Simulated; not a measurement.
# AuGd2Si4Al6, PBE: a self-consistent calculation at fixed positions

Program: an electronic-structure code (development build), plane waves with its own PAW datasets. The cell is strained, with displaced atoms. It was generated, and needn't be a real material.

## Input

Lengths are in Å, energies in eV and positions fractional. Keys for the starting density, mixing and convergence are left out.

```yaml
crystal:
  lattice:
    - [4.229576, 0.013131, -0.006249]
    - [-2.103416, 3.66271, 0.004039]
    - [-2.136239, 1.220793, 17.075552]
  atoms:
    - { symbol: Au, position: [0.024891, 0.969985, 0.996564] }
    - { symbol: Gd, position: [0.454362, 0.57196, 0.301531] }
    - { symbol: Gd, position: [0.580584, 0.435855, 0.705296] }
    - { symbol: Si, position: [0.18173, 0.851334, 0.413203] }
    - { symbol: Si, position: [0.913809, 0.139183, 0.594625] }
    - { symbol: Si, position: [0.794827, 0.24735, 0.191167] }
    - { symbol: Si, position: [0.296622, 0.774523, 0.822982] }
    - { symbol: Al, position: [0.741769, 0.182421, 0.437096] }
    - { symbol: Al, position: [0.144058, 0.749061, 0.530976] }
    - { symbol: Al, position: [0.671698, 0.368317, 0.032705] }
    - { symbol: Al, position: [0.269616, 0.678887, 0.950264] }
    - { symbol: Al, position: [0.057808, 0.003916, 0.137452] }
    - { symbol: Al, position: [0.846103, 0.041778, 0.835868] }
kpoints:
  mp_grid: { grid: [5, 5, 1], shift: [0.0, 0.5, 0.5] }
magnetization:
  spin_polarized: false
scf:
  occupations: { method: fermi_dirac }
  lower_state_search: "off"
hamiltonian:
  pseudopotentials: { kind: paw }
  xc: pbe
basis:
  ecutwfc: 420
```

## Result

- Free energy: -37566.6045 eV per cell, -2889.7388 eV per atom (its zero depends on the PAW datasets)
- Energy extrapolated to zero smearing: -37565.7070 eV per cell
- Valence electrons: 89
- k-points at the start of the run: 13
- Spin: not polarised

Electrons near each atom are the smooth valence density's integral over a sphere (radii in Å: Au 1.40, Gd 1.40, Si 1.40, Al 1.40). The spheres may overlap, only waves up to 11 Å⁻¹ are summed, and the values aren't ionic charges.

| Atom | Electrons |
|---|---|
| Au 1 | 18.42 |
| Gd 2 | 15.82 |
| Gd 3 | 15.81 |
| Si 4 | 3.89 |
| Si 5 | 3.30 |
| Si 6 | 3.41 |
| Si 7 | 3.78 |
| Al 8 | 2.36 |
| Al 9 | 2.42 |
| Al 10 | 2.49 |
| Al 11 | 2.72 |
| Al 12 | 2.27 |
| Al 13 | 2.38 |

Long-wave Fourier components of the smooth valence density, as its integral over the cell times exp(-iG·r), in electrons:

| h k l | d, Å | Re | Im |
|---|---|---|---|
| 0 0 1 | 17.072 | 8.20 | 0.68 |
| 0 0 2 | 8.536 | -4.50 | 3.24 |
| 0 0 3 | 5.691 | 32.3 | -0.98 |
| 0 0 4 | 4.268 | 21.1 | 0.81 |
| 1 0 0 | 3.664 | -5.43 | 0.08 |
| 0 1 0 | 3.660 | -5.11 | 3.23 |
| 1 -1 -1 | 3.646 | -6.35 | -3.35 |
| 1 0 -1 | 3.638 | 25.0 | -2.74 |
| 0 1 1 | 3.632 | 25.0 | 2.25 |
| 1 -1 0 | 3.617 | 23.5 | -5.04 |
| 1 0 1 | 3.530 | 10.6 | -1.55 |
| 0 1 -1 | 3.527 | 10.5 | 1.97 |
| 1 -1 -2 | 3.517 | 7.45 | -4.10 |
| 1 0 -2 | 3.461 | 22.5 | -2.48 |

This state isn't known to be the ground state.
